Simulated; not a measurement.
# PdHfSn, LDA: a self-consistent calculation at fixed positions

Program: an electronic-structure code (development build), plane waves with its own PAW datasets. The cell is a crystal's, with a point defect. It was generated, and needn't be a real material.

## Input

Lengths are in Å, energies in eV and positions fractional. Keys for the starting density, mixing and convergence are left out.

```yaml
crystal:
  lattice:
    - [-0.010832, 3.114093, 3.112028]
    - [3.080092, 0.005101, 3.096095]
    - [3.089007, 3.107075, -0.003814]
  atoms:
    - { symbol: Pd, position: [0.222776, 0.282628, 0.254433] }
    - { symbol: Hf, position: [0.059433, 0.951066, 0.986028] }
    - { symbol: Sn, position: [0.488563, 0.507696, 0.474648] }
kpoints:
  mp_grid: { grid: [5, 5, 5], shift: [0.5, 0.5, 0.0] }
magnetization:
  spin_polarized: false
scf:
  occupations: { method: cold, width: 0.0161 }
  lower_state_search: "off"
hamiltonian:
  pseudopotentials: { kind: paw }
  xc: lda
basis:
  ecutwfc: 420
```

## Result

- Free energy: -28202.5946 eV per cell, -9400.8649 eV per atom (its zero depends on the PAW datasets)
- Energy extrapolated to zero smearing: -28202.5946 eV per cell
- Valence electrons: 58
- k-points at the start of the run: 63
- Spin: not polarised

Electrons near each atom are the smooth valence density's integral over a sphere (radii in Å: Pd 1.40, Hf 1.40, Sn 1.40). The spheres may overlap, only waves up to 11 Å⁻¹ are summed, and the values aren't ionic charges.

| Atom | Electrons |
|---|---|
| Pd 1 | 17.83 |
| Hf 2 | 24.15 |
| Sn 3 | 12.62 |

Long-wave Fourier components of the smooth valence density, as the integral over the cell of the density times exp(-iG·r), in electrons:

| h k l | d, Å | Re | Im |
|---|---|---|---|
| 1 0 0 | 3.594 | 10.9 | -20.7 |
| 0 0 1 | 3.583 | 9.53 | -13.0 |
| 1 1 1 | 3.577 | 10.8 | 11.8 |
| 0 1 0 | 3.570 | 6.22 | -6.57 |
| 1 0 1 | 3.108 | 13.4 | -4.81 |
| 1 1 0 | 3.106 | 14.2 | -0.57 |
| 0 1 1 | 3.090 | 13.1 | 10.5 |
| 2 1 1 | 2.201 | 26.7 | -2.27 |
| 1 0 -1 | 2.197 | 26.1 | -4.87 |
| 0 1 -1 | 2.193 | 27.0 | 0.23 |
| 1 -1 0 | 2.192 | 24.0 | -4.67 |
| 1 1 2 | 2.191 | 27.1 | 2.67 |
| 1 2 1 | 2.184 | 26.3 | 2.88 |
| 2 1 0 | 1.877 | 4.60 | 1.20 |

This state isn't known to be the ground state.
